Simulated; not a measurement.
# AmO2, r2SCAN +U with spin-orbit coupling: a self-consistent calculation at fixed positions

Program: an electronic-structure code (development build), plane waves with its own PAW datasets. The cell is a known structure type with other elements put in, at an estimated volume, with no exact symmetry. It was generated, and needn't be a real material.

## Input

Lengths are in Å, energies in eV and positions fractional. Keys for the starting density, mixing and convergence are left out.

```yaml
crystal:
  lattice:
    - [0.0, 2.73975088, 2.73975088]
    - [2.73975088, 0.0, 2.73975088]
    - [2.73975088, 2.73975088, 0.0]
  atoms:
    - { symbol: Am, position: [0.000338532, 0.005621321, 0.007578234] }
    - { symbol: O, position: [0.27166799, 0.212188306, 0.255152164] }
    - { symbol: O, position: [0.729224393, 0.785833973, 0.750385763] }
kpoints:
  mp_grid: { grid: [6, 6, 6], shift: [0.0, 0.0, 0.0] }
magnetization:
  noncollinear: true
  spin_orbit: true
scf:
  occupations: { method: fermi_dirac, width: 0.0132 }
hamiltonian:
  pseudopotentials: { kind: paw_fr }
  xc: r2scan
  hubbard:
    projectors: all-electron-ortho-atomic
    sites: [{ species: Am, l: f, u_eff: 6.51 }]
basis:
  ecutwfc: 500
```

## Result

- Free energy: -16730.1354 eV per cell, -5576.7118 eV per atom (its zero depends on the PAW datasets)
- Energy extrapolated to zero smearing: -16730.1344 eV per cell
- Valence electrons: 29
- k-points at the start of the run: 112
- Spin: spinor wavefunctions, with every site's spin moment under 0.01 μB

Electrons near each atom are the smooth valence density's integral over a sphere (radii in Å: Am 1.40, O 0.95). The spheres may overlap, only waves up to 11 Å⁻¹ are summed, and the values aren't ionic charges.

| Atom | Electrons |
|---|---|
| Am 1 | 14.25 |
| O 2 | 5.71 |
| O 3 | 5.70 |

Eigenvalues of the Hubbard occupation matrices (spin and orbital together):

- Am 1 5f: 0.02 0.02 0.02 0.02 0.02 0.02 0.07 0.07 0.85 0.85 0.98 0.98 0.99 0.99

Long-wave Fourier components of the smooth valence density, as the integral over the cell of the density times exp(-iG·r), in electrons:

| h k l | d, Å | Re | Im |
|---|---|---|---|
| 0 0 1 | 3.164 | 8.88 | -0.42 |
| 0 1 0 | 3.164 | 11.2 | -0.30 |
| 1 0 0 | 3.164 | 7.77 | -0.01 |
| 1 1 1 | 3.164 | 8.21 | -0.75 |
| 0 1 1 | 2.740 | -0.71 | -0.54 |
| 1 0 1 | 2.740 | -0.82 | -0.21 |
| 1 1 0 | 2.740 | -0.88 | -0.32 |
| 0 1 -1 | 1.937 | 9.89 | 0.18 |
| 1 0 -1 | 1.937 | 9.99 | 0.28 |
| 1 1 2 | 1.937 | 9.97 | -0.74 |
| 1 -1 0 | 1.937 | 9.65 | 0.09 |
| 1 2 1 | 1.937 | 9.72 | -0.55 |
| 2 1 1 | 1.937 | 10.1 | -0.47 |
| 0 1 2 | 1.652 | 1.90 | -0.34 |

A later search on this cell and these settings reached a state 1161 meV per atom lower, so the state above isn't the ground state. An open f shell has many self-consistent states, and a run often ends in a higher one.
